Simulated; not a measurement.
# Si2Fe2La, ωPBEh: a self-consistent calculation at fixed positions

Program: an electronic-structure code (development build), plane waves with its own PAW datasets. The cell is a known structure type with other elements put in, at an estimated volume. It was generated, and needn't be a real material.

## Input

Lengths are in Å, energies in eV and positions fractional. Keys for the starting density, mixing and convergence are left out.

```yaml
crystal:
  lattice:
    - [0.0, 4.004134, 0.0]
    - [4.004134, 0.0, 0.0]
    - [2.002067, 2.002067, -5.34663]
  atoms:
    - { symbol: Si, position: [0.378, 0.378, 0.244] }
    - { symbol: Si, position: [0.622, 0.622, 0.756] }
    - { symbol: Fe, position: [0.75, 0.25, 0.5] }
    - { symbol: Fe, position: [0.25, 0.75, 0.5] }
    - { symbol: La, position: [0.0, 0.0, 0.0] }
kpoints:
  mp_grid: { grid: [3, 3, 2], shift: [0, 0, 0] }
magnetization:
  spin_polarized: false
scf:
  occupations: { method: fermi_dirac }
hamiltonian:
  pseudopotentials: { kind: paw }
  xc: wpbeh
basis:
  ecutwfc: 420
```

## Result

The hybrid ran on the mesh above. Its free energy and density were then corrected to a 5×5×4 mesh, by adding the change that a PBE run showed between the two meshes.

- Free energy: -16482.4230 eV per cell, -3296.4846 eV per atom (its zero depends on the PAW datasets)
- Valence electrons: 51
- k-points at the start of the run: 8
- Spin: not polarised

Electrons near each atom are the smooth valence density's integral over a sphere (radii in Å: Si 1.40, Fe 1.40, La 1.40). The spheres may overlap, only waves up to 11 Å⁻¹ are summed, and the values aren't ionic charges.

| Atom | Electrons |
|---|---|
| Si 1 | 3.59 |
| Si 2 | 3.59 |
| Fe 3 | 15.79 |
| Fe 4 | 15.79 |
| La 5 | 8.22 |

Long-wave Fourier components of the smooth valence density, as its integral over the cell times exp(-iG·r), in electrons:

| h k l | d, Å | Re | Im |
|---|---|---|---|
| 0 0 1 | 5.347 | -20.8 | 0.00 |
| 0 1 0 | 3.750 | 2.97 | 0.00 |
| 0 1 1 | 3.750 | 2.96 | 0.00 |
| 1 0 0 | 3.750 | 2.97 | 0.00 |
| 1 0 1 | 3.750 | 2.96 | 0.00 |
| 1 1 1 | 2.831 | -16.7 | 0.00 |
| 1 -1 0 | 2.831 | -16.8 | 0.00 |
| 0 0 2 | 2.673 | 22.9 | 0.00 |
| 0 1 2 | 2.662 | 4.08 | 0.00 |
| 0 1 -1 | 2.662 | 4.09 | 0.00 |
| 1 0 2 | 2.662 | 4.08 | 0.00 |
| 1 0 -1 | 2.662 | 4.09 | 0.00 |
| 1 1 0 | 2.502 | 23.0 | 0.00 |
| 1 1 2 | 2.502 | 22.9 | 0.00 |

This state isn't known to be the ground state.
